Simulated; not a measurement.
# Cs4Te2O2, r2SCAN: a self-consistent calculation at fixed positions

Program: an electronic-structure code (development build), plane waves with its own PAW datasets. The cell is a known structure type with other elements put in, then strained and with its atoms displaced. It was generated, and needn't be a real material.

## Input

Lengths are in Å, energies in eV and positions fractional. Keys for the starting density, mixing and convergence are left out.

```yaml
crystal:
  lattice:
    - [5.290304, 0.055588, 0.020282]
    - [0.055588, 5.318378, -0.041119]
    - [0.040066, -0.081228, 10.315088]
  atoms:
    - { symbol: Cs, position: [0.738531, 0.752158, 0.165412] }
    - { symbol: Cs, position: [0.249279, 0.250586, 0.840611] }
    - { symbol: Cs, position: [0.243507, 0.744865, 0.502786] }
    - { symbol: Cs, position: [0.74781, 0.253242, 0.498063] }
    - { symbol: Te, position: [0.264518, 0.266072, 0.200961] }
    - { symbol: Te, position: [0.734724, 0.739321, 0.803346] }
    - { symbol: O, position: [0.747379, 0.772674, 0.405651] }
    - { symbol: O, position: [0.242133, 0.258895, 0.588378] }
kpoints:
  mp_grid: { grid: [4, 4, 2], shift: [0.5, 0.0, 0.0] }
magnetization:
  spin_polarized: false
scf:
  occupations: { method: fermi_dirac }
  lower_state_search: "off"
hamiltonian:
  pseudopotentials: { kind: paw }
  xc: r2scan
basis:
  ecutwfc: 500
```

## Result

- Free energy: -37869.4225 eV per cell, -4733.6778 eV per atom (its zero depends on the PAW datasets)
- Energy extrapolated to zero smearing: -37869.1368 eV per cell
- Valence electrons: 80
- k-points at the start of the run: 16
- Spin: not polarised

Electrons near each atom are the smooth valence density's integral over a sphere (radii in Å: Cs 1.40, Te 1.40, O 0.95). The spheres may overlap, only waves up to 11 Å⁻¹ are summed, and the values aren't ionic charges.

| Atom | Electrons |
|---|---|
| Cs 1 | 6.71 |
| Cs 2 | 6.70 |
| Cs 3 | 6.72 |
| Cs 4 | 6.72 |
| Te 5 | 14.01 |
| Te 6 | 14.01 |
| O 7 | 5.46 |
| O 8 | 5.44 |

Long-wave Fourier components of the smooth valence density, as its integral over the cell times exp(-iG·r), in electrons:

| h k l | d, Å | Re | Im |
|---|---|---|---|
| 0 0 1 | 10.314 | -8.13 | -0.44 |
| 0 1 0 | 5.317 | -2.01 | -0.01 |
| 1 0 0 | 5.289 | -2.53 | -0.01 |
| 0 0 2 | 5.157 | -9.76 | 0.89 |
| 0 1 -1 | 4.756 | 7.95 | 0.59 |
| 1 0 1 | 4.722 | -9.55 | 0.76 |
| 0 1 1 | 4.696 | -9.39 | 0.04 |
| 1 0 -1 | 4.691 | 7.05 | -0.27 |
| 1 1 0 | 3.790 | -32.2 | 1.02 |
| 0 1 -2 | 3.731 | 16.0 | -1.37 |
| 1 -1 0 | 3.711 | 32.1 | 1.96 |
| 1 0 2 | 3.707 | -13.2 | -0.35 |
| 1 0 -2 | 3.678 | 17.1 | -0.15 |
| 0 1 2 | 3.673 | -13.2 | 0.74 |

This state isn't known to be the ground state.
